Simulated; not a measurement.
# CrF6Mg, r2SCAN with spin-orbit coupling: a self-consistent calculation at fixed positions

Program: an electronic-structure code (development build), plane waves with its own PAW datasets. The cell is strained, with displaced atoms. It was generated, and needn't be a real material.

## Input

Lengths are in Å, energies in eV and positions fractional. Keys for the starting density, mixing and convergence are left out.

```yaml
crystal:
  lattice:
    - [5.221761, 0.004846, 0.146935]
    - [-2.606684, 4.26026, -0.24686]
    - [0.123645, -3.014079, 4.492795]
  atoms:
    - { symbol: Cr, position: [0.003053, 0.056628, 0.016129], spin: 3, spin_axis: [0.02285, -0.55697, 0.83022] }
    - { symbol: F, position: [0.229138, 0.881961, 0.750127] }
    - { symbol: F, position: [0.857328, 0.093842, 0.755085] }
    - { symbol: F, position: [0.675989, 0.52378, 0.782029] }
    - { symbol: F, position: [0.75997, 0.131692, 0.26933] }
    - { symbol: F, position: [0.129302, 0.875899, 0.21896] }
    - { symbol: F, position: [0.370344, 0.496194, 0.228037] }
    - { symbol: Mg, position: [0.517925, 0.011241, 0.486004] }
kpoints:
  mp_grid: { grid: [4, 5, 4], shift: [0.5, 0.0, 0.0] }
magnetization:
  noncollinear: true
  spin_orbit: true
scf:
  occupations: { method: fermi_dirac }
hamiltonian:
  pseudopotentials: { kind: paw_fr }
  xc: r2scan
basis:
  ecutwfc: 500
```

## Result

- Free energy: -10172.9615 eV per cell, -1271.6202 eV per atom (its zero depends on the PAW datasets)
- Energy extrapolated to zero smearing: -10172.9538 eV per cell
- Valence electrons: 66
- k-points at the start of the run: 80
- Spin: spinor wavefunctions
- Total spin moment of the cell: about (0.1, -1.1, 1.7) μB

Electrons near each atom are the smooth valence density's integral over a sphere (radii in Å: Cr 1.40, F 0.96, Mg 1.40). The spheres may overlap, only waves up to 11 Å⁻¹ are summed, and the values aren't ionic charges. The spin moments are the program's own, under a smooth weight round each atom that overlaps its neighbours', so an atom can show some of a neighbour's spin and they needn't add up to the total.

| Atom | Electrons | Spin moment (x, y, z), μB |
|---|---|---|
| Cr 1 | 14.84 | 0.04, -1.00, 1.49 |
| F 2 | 6.73 | 0.00, -0.06, 0.09 |
| F 3 | 6.75 | 0.00, -0.09, 0.14 |
| F 4 | 6.78 | 0.00, -0.06, 0.08 |
| F 5 | 6.81 | 0.00, -0.10, 0.15 |
| F 6 | 6.71 | 0.00, -0.02, 0.03 |
| F 7 | 6.82 | 0.01, -0.11, 0.17 |
| Mg 8 | 10.40 | 0.00, 0.00, 0.00 |

Long-wave Fourier components of the smooth valence density, as its integral over the cell times exp(-iG·r), in electrons:

| h k l | d, Å | Re | Im |
|---|---|---|---|
| 0 0 1 | 4.361 | 5.61 | -1.68 |
| 1 0 0 | 4.228 | 5.17 | 2.06 |
| 0 1 -1 | 4.143 | 3.02 | -1.22 |
| 1 -1 0 | 4.090 | 2.55 | 2.35 |
| 1 -1 1 | 3.836 | 25.9 | 1.38 |
| 1 0 -1 | 3.671 | 23.7 | -3.14 |
| 0 1 0 | 3.442 | 22.3 | -2.64 |
| 0 1 -2 | 2.699 | 7.48 | -3.00 |
| 1 0 1 | 2.646 | 9.14 | -0.68 |
| 2 -1 0 | 2.608 | 1.29 | 0.07 |
| 1 -1 -1 | 2.526 | 9.92 | 0.55 |
| 1 1 -1 | 2.496 | 2.61 | -2.79 |
| 1 -2 1 | 2.485 | -1.65 | 6.33 |
| 1 -1 2 | 2.349 | 0.61 | 0.14 |

This state isn't known to be the ground state.
